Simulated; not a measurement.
# Mg2Na2As2, PBEsol: a self-consistent calculation at fixed positions

Program: an electronic-structure code (development build), plane waves with its own PAW datasets. The cell is strained, with displaced atoms. It was generated, and needn't be a real material.

## Input

Lengths are in Å, energies in eV and positions fractional. Keys for the starting density, mixing and convergence are left out.

```yaml
crystal:
  lattice:
    - [4.506448, 0.037922, -0.017548]
    - [0.037922, 4.347959, -0.0322]
    - [-0.028325, -0.051977, 7.178589]
  atoms:
    - { symbol: Mg, position: [0.990427, 0.017896, 0.993755] }
    - { symbol: Mg, position: [0.515968, 0.502662, 0.994809] }
    - { symbol: Na, position: [0.501013, 0.026485, 0.658333] }
    - { symbol: Na, position: [0.010942, 0.504592, 0.354963] }
    - { symbol: As, position: [0.502173, 0.98981, 0.236129] }
    - { symbol: As, position: [0.006002, 0.487012, 0.771997] }
kpoints:
  mp_grid: { grid: [4, 4, 3], shift: [0.0, 0.5, 0.0] }
magnetization:
  spin_polarized: false
scf:
  occupations: { method: fermi_dirac, width: 0.0208 }
  lower_state_search: "off"
hamiltonian:
  pseudopotentials: { kind: paw }
  xc: pbesol
basis:
  ecutwfc: 420
```

## Result

- Free energy: -16405.3836 eV per cell, -2734.2306 eV per atom (its zero depends on the PAW datasets)
- Energy extrapolated to zero smearing: -16405.3836 eV per cell
- Valence electrons: 68
- k-points at the start of the run: 24
- Spin: not polarised

Electrons near each atom are the smooth valence density's integral over a sphere (radii in Å: Mg 1.40, Na 1.40, As 1.40). The spheres may overlap, only waves up to 11 Å⁻¹ are summed, and the values aren't ionic charges.

| Atom | Electrons |
|---|---|
| Mg 1 | 8.98 |
| Mg 2 | 8.96 |
| Na 3 | 8.25 |
| Na 4 | 8.23 |
| As 5 | 14.02 |
| As 6 | 14.09 |

Long-wave Fourier components of the smooth valence density, as the integral over the cell of the density times exp(-iG·r), in electrons:

| h k l | d, Å | Re | Im |
|---|---|---|---|
| 0 0 1 | 7.178 | 11.8 | 0.95 |
| 1 0 0 | 4.506 | 0.01 | 0.56 |
| 0 1 0 | 4.347 | -0.15 | -2.04 |
| 1 0 -1 | 3.829 | 0.00 | -10.0 |
| 1 0 1 | 3.803 | 0.24 | 12.9 |
| 0 1 -1 | 3.743 | -2.96 | 10.9 |
| 0 1 1 | 3.695 | 2.78 | -11.3 |
| 0 0 2 | 3.589 | -11.4 | 2.60 |
| 1 1 0 | 3.155 | -19.8 | -0.39 |
| 1 -1 0 | 3.102 | -19.6 | 1.86 |
| 1 1 -1 | 2.906 | 19.6 | -2.57 |
| 1 1 1 | 2.872 | 18.6 | -2.01 |
| 1 -1 1 | 2.853 | 19.6 | 1.57 |
| 1 -1 -1 | 2.842 | 18.3 | 0.93 |

This state isn't known to be the ground state.
